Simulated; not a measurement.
# TiNaS2, PBEsol: a self-consistent calculation at fixed positions

Program: an electronic-structure code (development build), plane waves with its own PAW datasets. The cell is strained, with displaced atoms. It was generated, and needn't be a real material.

## Input

Lengths are in Å, energies in eV and positions fractional. Keys for the starting density, mixing and convergence are left out.

```yaml
crystal:
  lattice:
    - [1.668723, 3.014266, 0.004449]
    - [-1.739385, 3.055062, 0.010016]
    - [-1.726838, 1.048464, 6.925245]
  atoms:
    - { symbol: Ti, position: [0.021237, 0.963385, 0.001326] }
    - { symbol: Na, position: [0.499588, 0.017962, 0.485092] }
    - { symbol: S, position: [0.279656, 0.444512, 0.836208] }
    - { symbol: S, position: [0.747081, 0.515707, 0.192801] }
kpoints:
  mp_grid: { grid: [6, 6, 3], shift: [0.0, 0.0, 0.0] }
magnetization:
  spin_polarized: false
scf:
  occupations: { method: fermi_dirac, width: 0.0278 }
  lower_state_search: "off"
hamiltonian:
  pseudopotentials: { kind: paw }
  xc: pbesol
basis:
  ecutwfc: 420
```

## Result

- Free energy: -5724.4554 eV per cell, -1431.1139 eV per atom (its zero depends on the PAW datasets)
- Energy extrapolated to zero smearing: -5724.4507 eV per cell
- Valence electrons: 33
- k-points at the start of the run: 56
- Spin: not polarised

Electrons near each atom are the smooth valence density's integral over a sphere (radii in Å: Ti 1.40, Na 1.40, S 1.32). The spheres may overlap, only waves up to 11 Å⁻¹ are summed, and the values aren't ionic charges.

| Atom | Electrons |
|---|---|
| Ti 1 | 11.49 |
| Na 2 | 8.26 |
| S 3 | 5.62 |
| S 4 | 5.53 |

Long-wave Fourier components of the smooth valence density, as its integral over the cell times exp(-iG·r), in electrons:

| h k l | d, Å | Re | Im |
|---|---|---|---|
| 0 0 1 | 6.920 | 6.99 | -1.29 |
| 0 0 2 | 3.460 | 10.8 | 1.94 |
| 1 1 0 | 3.000 | 0.04 | 1.42 |
| 0 1 1 | 2.973 | -0.74 | 1.70 |
| 1 1 1 | 2.916 | 8.88 | 0.79 |
| 1 0 0 | 2.912 | -0.02 | -0.93 |
| 0 1 0 | 2.879 | 8.57 | 0.28 |
| 1 0 -1 | 2.830 | 8.87 | -1.52 |
| 1 1 -1 | 2.614 | 15.9 | -0.12 |
| 0 1 2 | 2.604 | 15.6 | 1.64 |
| 1 0 1 | 2.559 | 15.6 | -0.88 |
| 1 1 2 | 2.455 | -2.37 | 0.37 |
| 0 1 -1 | 2.427 | -2.08 | 2.24 |
| 1 0 -2 | 2.401 | -2.26 | 0.17 |

This state isn't known to be the ground state.
